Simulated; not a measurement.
# BrClAl4, r2SCAN: a self-consistent calculation at fixed positions

Program: an electronic-structure code (development build), plane waves with its own PAW datasets. The cell is a known structure type with other elements put in, then strained and with its atoms displaced. It was generated, and needn't be a real material.

## Input

Lengths are in Å, energies in eV and positions fractional. Keys for the starting density, mixing and convergence are left out.

```yaml
crystal:
  lattice:
    - [0.097405, 4.253601, 4.098223]
    - [4.102666, 0.005024, 4.190605]
    - [4.144255, 4.387571, -0.036565]
  atoms:
    - { symbol: Br, position: [0.528822, 0.513916, 0.459339] }
    - { symbol: Cl, position: [0.978414, 0.013344, 0.990789] }
    - { symbol: Al, position: [0.097033, 0.100533, 0.142042] }
    - { symbol: Al, position: [0.611872, 0.141111, 0.135841] }
    - { symbol: Al, position: [0.133056, 0.138625, 0.623964] }
    - { symbol: Al, position: [0.100505, 0.66577, 0.107803] }
kpoints:
  mp_grid: { grid: [4, 4, 4], shift: [0.5, 0.0, 0.0] }
magnetization:
  spin_polarized: false
scf:
  occupations: { method: methfessel_paxton, width: 0.2453 }
  lower_state_search: "off"
hamiltonian:
  pseudopotentials: { kind: paw }
  xc: r2scan
basis:
  ecutwfc: 500
```

## Result

- Free energy: -6017.4514 eV per cell, -1002.9086 eV per atom (its zero depends on the PAW datasets)
- Energy extrapolated to zero smearing: -6017.4508 eV per cell
- Valence electrons: 26
- k-points at the start of the run: 32
- Spin: not polarised

Electrons near each atom are the smooth valence density's integral over a sphere (radii in Å: Br 1.40, Cl 1.28, Al 1.40). The spheres may overlap, only waves up to 11 Å⁻¹ are summed, and the values aren't ionic charges.

| Atom | Electrons |
|---|---|
| Br 1 | 5.94 |
| Cl 2 | 7.68 |
| Al 3 | 2.99 |
| Al 4 | 3.03 |
| Al 5 | 2.76 |
| Al 6 | 3.19 |

Long-wave Fourier components of the smooth valence density, as its integral over the cell times exp(-iG·r), in electrons:

| h k l | d, Å | Re | Im |
|---|---|---|---|
| 0 0 1 | 4.906 | 2.43 | -3.35 |
| 1 1 1 | 4.855 | 2.83 | 2.35 |
| 0 1 0 | 4.844 | 2.61 | -1.98 |
| 1 0 0 | 4.705 | 2.47 | -0.46 |
| 1 0 1 | 4.315 | 9.72 | 1.22 |
| 1 1 0 | 4.161 | 9.38 | -0.81 |
| 0 1 1 | 4.073 | 9.09 | 0.55 |
| 0 1 -1 | 3.042 | 6.26 | -1.10 |
| 1 1 2 | 3.013 | 6.26 | 1.17 |
| 2 1 1 | 2.950 | 6.08 | 0.05 |
| 1 2 1 | 2.932 | 6.32 | -0.39 |
| 1 -1 0 | 2.913 | 6.11 | 0.21 |
| 1 0 -1 | 2.890 | 5.91 | -0.78 |
| 1 0 2 | 2.623 | 0.71 | -0.35 |

This state isn't known to be the ground state.
